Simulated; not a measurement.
# Sn2Er2Pt4, PBE: a self-consistent calculation at fixed positions

Program: an electronic-structure code (development build), plane waves with its own PAW datasets. The cell matches entry 1524782 of the Crystallography Open Database, at 0.968 times its volume per atom.

## Input

Lengths are in Å, energies in eV and positions fractional. Keys for the starting density, mixing and convergence are left out.

```yaml
crystal:
  lattice:
    - [4.44940584, 0.0, 0.0]
    - [-2.22470292, 3.85329625, 0.0]
    - [0.0, 0.0, 8.84242748]
  atoms:
    - { symbol: Sn, position: [0.0, 0.0, 0.0] }
    - { symbol: Sn, position: [0.0, 0.0, 0.5] }
    - { symbol: Er, position: [0.3333, 0.6667, 0.25] }
    - { symbol: Er, position: [0.6666, 0.3333, 0.75] }
    - { symbol: Pt, position: [0.3333, 0.6667, 0.59] }
    - { symbol: Pt, position: [0.6666, 0.3333, 0.09] }
    - { symbol: Pt, position: [0.3333, 0.6667, 0.91] }
    - { symbol: Pt, position: [0.6667, 0.3334, 0.41] }
kpoints:
  mp_grid: { grid: [5, 5, 2], shift: [0.0, 0.0, 0.5] }
magnetization:
  spin_polarized: true
scf:
  occupations: { method: fermi_dirac, width: 0.0137 }
hamiltonian:
  pseudopotentials: { kind: paw }
  xc: pbe
basis:
  ecutwfc: 420
```

## Result

- Free energy: -86321.7966 eV per cell, -10790.2246 eV per atom (its zero depends on the PAW datasets)
- Energy extrapolated to zero smearing: -86321.7945 eV per cell
- Valence electrons: 144
- k-points at the start of the run: 25
- Spin: collinear
- Total spin moment of the cell: about 5.7 μB

Electrons near each atom are the smooth valence density's integral over a sphere (radii in Å: Sn 1.40, Er 1.40, Pt 1.40). The spheres may overlap, only waves up to 11 Å⁻¹ are summed, and the values aren't ionic charges. The spin moments are the program's own, from other spheres that don't overlap.

| Atom | Electrons | Spin moment, μB |
|---|---|---|
| Sn 1 | 12.52 | 0.01 |
| Sn 2 | 12.52 | 0.01 |
| Er 3 | 20.02 | 2.74 |
| Er 4 | 20.02 | 2.74 |
| Pt 5 | 17.16 | 0.02 |
| Pt 6 | 17.16 | 0.02 |
| Pt 7 | 17.16 | 0.02 |
| Pt 8 | 17.16 | 0.02 |

Long-wave Fourier components of the smooth valence density, as its integral over the cell times exp(-iG·r), in electrons:

| h k l | d, Å | Re | Im |
|---|---|---|---|
| 0 0 2 | 4.421 | 9.86 | 0.00 |
| 1 0 0 | 3.853 | -23.4 | -0.01 |
| 1 -1 0 | 3.853 | -23.4 | -0.01 |
| 0 1 0 | 3.853 | -23.4 | 0.00 |
| 1 0 1 | 3.533 | -4.47 | -0.01 |
| 1 0 -1 | 3.533 | 4.45 | 0.00 |
| 1 -1 1 | 3.533 | 4.46 | 0.00 |
| 1 -1 -1 | 3.533 | -4.46 | 0.00 |
| 0 1 1 | 3.533 | 4.47 | 0.00 |
| 0 1 -1 | 3.533 | -4.46 | -0.01 |
| 1 0 2 | 2.905 | 21.0 | 0.01 |
| 1 0 -2 | 2.905 | 21.0 | 0.00 |
| 1 -1 2 | 2.905 | 21.0 | 0.00 |
| 1 -1 -2 | 2.905 | 21.0 | 0.00 |

This state isn't known to be the ground state. An open f shell has many self-consistent states, and a run often ends in a higher one.
